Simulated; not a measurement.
# Sr2RuO3, PBE +U with spin-orbit coupling: a self-consistent calculation at fixed positions

Program: an electronic-structure code (development build), plane waves with its own PAW datasets. The cell is a known structure type with other elements put in, at an estimated volume. It was generated, and needn't be a real material.

## Input

Lengths are in Å, energies in eV and positions fractional. Keys for the starting density, mixing and convergence are left out.

```yaml
crystal:
  lattice:
    - [0.0, 3.496636, 0.0]
    - [3.916943, 0.0, 0.0]
    - [1.958472, 1.748318, -6.3342]
  atoms:
    - { symbol: Sr, position: [0.355, 0.355, 0.29] }
    - { symbol: Sr, position: [0.645, 0.645, 0.71] }
    - { symbol: Ru, position: [0.0, 0.0, 0.0], spin: 2, spin_axis: [0.28563, 0.25498, -0.9238] }
    - { symbol: O, position: [0.0, 0.5, 0.0] }
    - { symbol: O, position: [0.16, 0.16, 0.68] }
    - { symbol: O, position: [0.84, 0.84, 0.32] }
kpoints:
  mp_grid: { grid: [5, 5, 3], shift: [0.0, 0.0, 0.0] }
magnetization:
  noncollinear: true
  spin_orbit: true
scf:
  occupations: { method: fermi_dirac }
hamiltonian:
  pseudopotentials: { kind: paw_fr }
  xc: pbe
  hubbard:
    sites: [{ species: Ru, l: d, u_eff: 3.97 }]
    projectors: all-electron-ortho-atomic
basis:
  ecutwfc: 420
```

## Result

- Free energy: -14673.9841 eV per cell, -2445.6640 eV per atom (its zero depends on the PAW datasets)
- Energy extrapolated to zero smearing: -14673.9836 eV per cell
- Valence electrons: 54
- k-points at the start of the run: 38
- Spin: spinor wavefunctions
- Total spin moment of the cell: about (-0.1, 1.9, 0.1) μB

Electrons near each atom are the smooth valence density's integral over a sphere (radii in Å: Sr 1.40, Ru 1.40, O 0.95). The spheres may overlap, only waves up to 11 Å⁻¹ are summed, and the values aren't ionic charges. The spin moments are the program's own, under a smooth weight round each atom that overlaps its neighbours', so an atom can show some of a neighbour's spin and they needn't add up to the total.

| Atom | Electrons | Spin moment (x, y, z), μB |
|---|---|---|
| Sr 1 | 8.18 | 0.00, 0.01, 0.00 |
| Sr 2 | 8.18 | 0.00, 0.01, 0.00 |
| Ru 3 | 15.53 | -0.09, 1.35, 0.04 |
| O 4 | 5.82 | -0.02, 0.29, 0.01 |
| O 5 | 5.68 | -0.01, 0.14, 0.00 |
| O 6 | 5.68 | -0.01, 0.14, 0.00 |

Eigenvalues of the Hubbard occupation matrices (spin and orbital together):

- Ru 3 4d: 0.17 0.20 0.36 0.39 0.86 0.89 0.97 0.99 0.99 0.99

Long-wave Fourier components of the smooth valence density, as its integral over the cell times exp(-iG·r), in electrons:

| h k l | d, Å | Re | Im |
|---|---|---|---|
| 0 0 1 | 6.334 | 10.9 | 0.00 |
| 0 1 1 | 3.742 | 4.64 | 0.00 |
| 0 1 0 | 3.742 | 4.59 | 0.00 |
| 1 0 0 | 3.371 | 13.8 | 0.00 |
| 1 0 1 | 3.371 | 13.8 | 0.00 |
| 0 0 2 | 3.167 | 0.07 | 0.00 |
| 0 1 2 | 2.872 | 4.37 | 0.00 |
| 0 1 -1 | 2.872 | 4.20 | 0.00 |
| 1 0 2 | 2.693 | 11.8 | 0.00 |
| 1 0 -1 | 2.693 | 11.8 | 0.00 |
| 1 1 1 | 2.608 | 20.1 | 0.00 |
| 1 -1 0 | 2.608 | 20.1 | 0.00 |
| 1 1 2 | 2.412 | -1.26 | 0.00 |
| 1 -1 -1 | 2.412 | -1.26 | 0.00 |

This state isn't known to be the ground state.
